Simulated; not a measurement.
# FZn, PBE: a self-consistent calculation at fixed positions

Program: an electronic-structure code (development build), plane waves with its own PAW datasets. The cell is a known structure type with other elements put in, then strained and with its atoms displaced. It was generated, and needn't be a real material.

## Input

Lengths are in Å, energies in eV and positions fractional. Keys for the starting density, mixing and convergence are left out.

```yaml
crystal:
  lattice:
    - [2.934048, -0.005338, -0.019368]
    - [-0.005338, 3.062049, 0.00468]
    - [-0.019368, 0.00468, 3.106469]
  atoms:
    - { symbol: F, position: [0.024949, 0.988868, 0.013166] }
    - { symbol: Zn, position: [0.449802, 0.513644, 0.454601] }
kpoints:
  mp_grid: { grid: [6, 6, 6], shift: [0.5, 0.5, 0.0] }
magnetization:
  spin_polarized: false
scf:
  occupations: { method: fermi_dirac }
  lower_state_search: "off"
hamiltonian:
  pseudopotentials: { kind: paw }
  xc: pbe
basis:
  ecutwfc: 420
```

## Result

- Free energy: -4126.5410 eV per cell, -2063.2705 eV per atom (its zero depends on the PAW datasets)
- Energy extrapolated to zero smearing: -4126.5229 eV per cell
- Valence electrons: 19
- k-points at the start of the run: 108
- Spin: not polarised

Electrons near each atom are the smooth valence density's integral over a sphere (radii in Å: F 0.96, Zn 1.40). The spheres may overlap, only waves up to 11 Å⁻¹ are summed, and the values aren't ionic charges.

| Atom | Electrons |
|---|---|
| F 1 | 6.61 |
| Zn 2 | 10.74 |

Long-wave Fourier components of the smooth valence density, as its integral over the cell times exp(-iG·r), in electrons:

| h k l | d, Å | Re | Im |
|---|---|---|---|
| 0 0 1 | 3.106 | -2.63 | -2.84 |
| 0 1 0 | 3.062 | -2.91 | 1.10 |
| 1 0 0 | 2.934 | -2.50 | -3.40 |
| 0 1 1 | 2.184 | 11.1 | 1.31 |
| 0 1 -1 | 2.177 | 10.7 | -1.82 |
| 1 0 -1 | 2.147 | 11.0 | -0.11 |
| 1 -1 0 | 2.122 | 10.3 | 1.68 |
| 1 0 1 | 2.119 | 9.65 | 2.80 |
| 1 1 0 | 2.115 | 10.7 | 1.16 |
| 1 -1 -1 | 1.762 | -2.44 | -1.15 |
| 1 1 -1 | 1.754 | -2.43 | 0.31 |
| 1 -1 1 | 1.743 | -1.29 | -4.65 |
| 1 1 1 | 1.742 | -1.73 | -3.38 |
| 0 0 2 | 1.553 | 7.06 | 2.30 |

This state isn't known to be the ground state.
